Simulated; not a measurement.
# Y4Pd8H8, a composed functional: a self-consistent calculation at fixed positions

Program: an electronic-structure code (development build), plane waves with its own PAW datasets. The cell is disordered. It was generated, and needn't be a real material.

## Input

Lengths are in Å, energies in eV and positions fractional. Keys for the starting density, mixing and convergence are left out.

```yaml
crystal:
  lattice:
    - [5.688978, 0.296238, -0.835452]
    - [-1.660509, 7.198188, -0.677937]
    - [0.468572, 0.005073, 6.862602]
  atoms:
    - { symbol: "Y", position: [0.526703, 0.789397, 0.282985] }
    - { symbol: "Y", position: [0.028505, 0.517409, 0.216954] }
    - { symbol: "Y", position: [0.576975, 0.198696, 0.17751] }
    - { symbol: "Y", position: [0.027767, 0.024631, 0.028703] }
    - { symbol: Pd, position: [0.348053, 0.405712, 0.910311] }
    - { symbol: Pd, position: [0.595, 0.517829, 0.540594] }
    - { symbol: Pd, position: [0.542395, 0.985006, 0.78873] }
    - { symbol: Pd, position: [0.679558, 0.687615, 0.897781] }
    - { symbol: Pd, position: [0.890024, 0.873562, 0.615764] }
    - { symbol: Pd, position: [0.226986, 0.046257, 0.43845] }
    - { symbol: Pd, position: [0.241115, 0.68921, 0.610175] }
    - { symbol: Pd, position: [0.937262, 0.449342, 0.768769] }
    - { symbol: H, position: [0.396416, 0.448021, 0.204011] }
    - { symbol: H, position: [0.028253, 0.207967, 0.772039] }
    - { symbol: H, position: [0.465578, 0.262773, 0.480668] }
    - { symbol: H, position: [0.363729, 0.333174, 0.632211] }
    - { symbol: H, position: [0.200899, 0.93176, 0.759591] }
    - { symbol: H, position: [0.145649, 0.3792, 0.572583] }
    - { symbol: H, position: [0.868248, 0.765154, 0.148969] }
    - { symbol: H, position: [0.203476, 0.305935, 0.410595] }
kpoints:
  mp_grid: { grid: [3, 3, 3], shift: [0.5, 0.0, 0.5] }
magnetization:
  spin_polarized: false
scf:
  occupations: { method: fermi_dirac }
  lower_state_search: "off"
hamiltonian:
  pseudopotentials: { kind: paw }
  xc: { exchange: { b88: 0.38, rpw86: 0.62 }, correlation: pbesol }
basis:
  ecutwfc: 420
```

## Result

- Free energy: -71798.3147 eV per cell, -3589.9157 eV per atom (its zero depends on the PAW datasets)
- Energy extrapolated to zero smearing: -71798.1577 eV per cell
- Valence electrons: 196
- k-points at the start of the run: 14
- Spin: not polarised

Electrons near each atom are the smooth valence density's integral over a sphere (radii in Å: Y 1.40, Pd 1.40, H 0.66). The spheres may overlap, only waves up to 11 Å⁻¹ are summed, and the values aren't ionic charges.

| Atom | Electrons |
|---|---|
| Y 1 | 8.94 |
| Y 2 | 8.88 |
| Y 3 | 8.98 |
| Y 4 | 8.91 |
| Pd 5 | 17.32 |
| Pd 6 | 17.39 |
| Pd 7 | 17.28 |
| Pd 8 | 17.45 |
| Pd 9 | 17.38 |
| Pd 10 | 17.30 |
| Pd 11 | 17.35 |
| Pd 12 | 17.34 |
| H 13 | 0.65 |
| H 14 | 0.58 |
| H 15 | 0.65 |
| H 16 | 0.60 |
| H 17 | 0.65 |
| H 18 | 0.58 |
| H 19 | 0.69 |
| H 20 | 0.61 |

Long-wave Fourier components of the smooth valence density, as its integral over the cell times exp(-iG·r), in electrons:

| h k l | d, Å | Re | Im |
|---|---|---|---|
| 0 1 0 | 7.272 | -10.5 | 23.5 |
| 0 0 1 | 6.809 | -12.1 | 43.1 |
| 1 0 0 | 5.659 | -13.0 | -1.65 |
| 0 1 -1 | 5.297 | 8.55 | -3.83 |
| 1 -1 0 | 4.880 | 17.8 | -4.31 |
| 0 1 1 | 4.697 | -23.9 | -27.5 |
| 1 0 -1 | 4.573 | 6.28 | 12.3 |
| 1 0 1 | 4.160 | -16.3 | 14.4 |
| 1 1 0 | 4.142 | -14.4 | -4.50 |
| 1 -1 -1 | 3.971 | 11.7 | 17.4 |
| 1 -1 1 | 3.962 | -6.68 | 17.5 |
| 1 1 -1 | 3.779 | -15.9 | 20.1 |
| 0 2 0 | 3.636 | 33.1 | 5.80 |
| 0 0 2 | 3.404 | -0.26 | 2.41 |

This state isn't known to be the ground state.
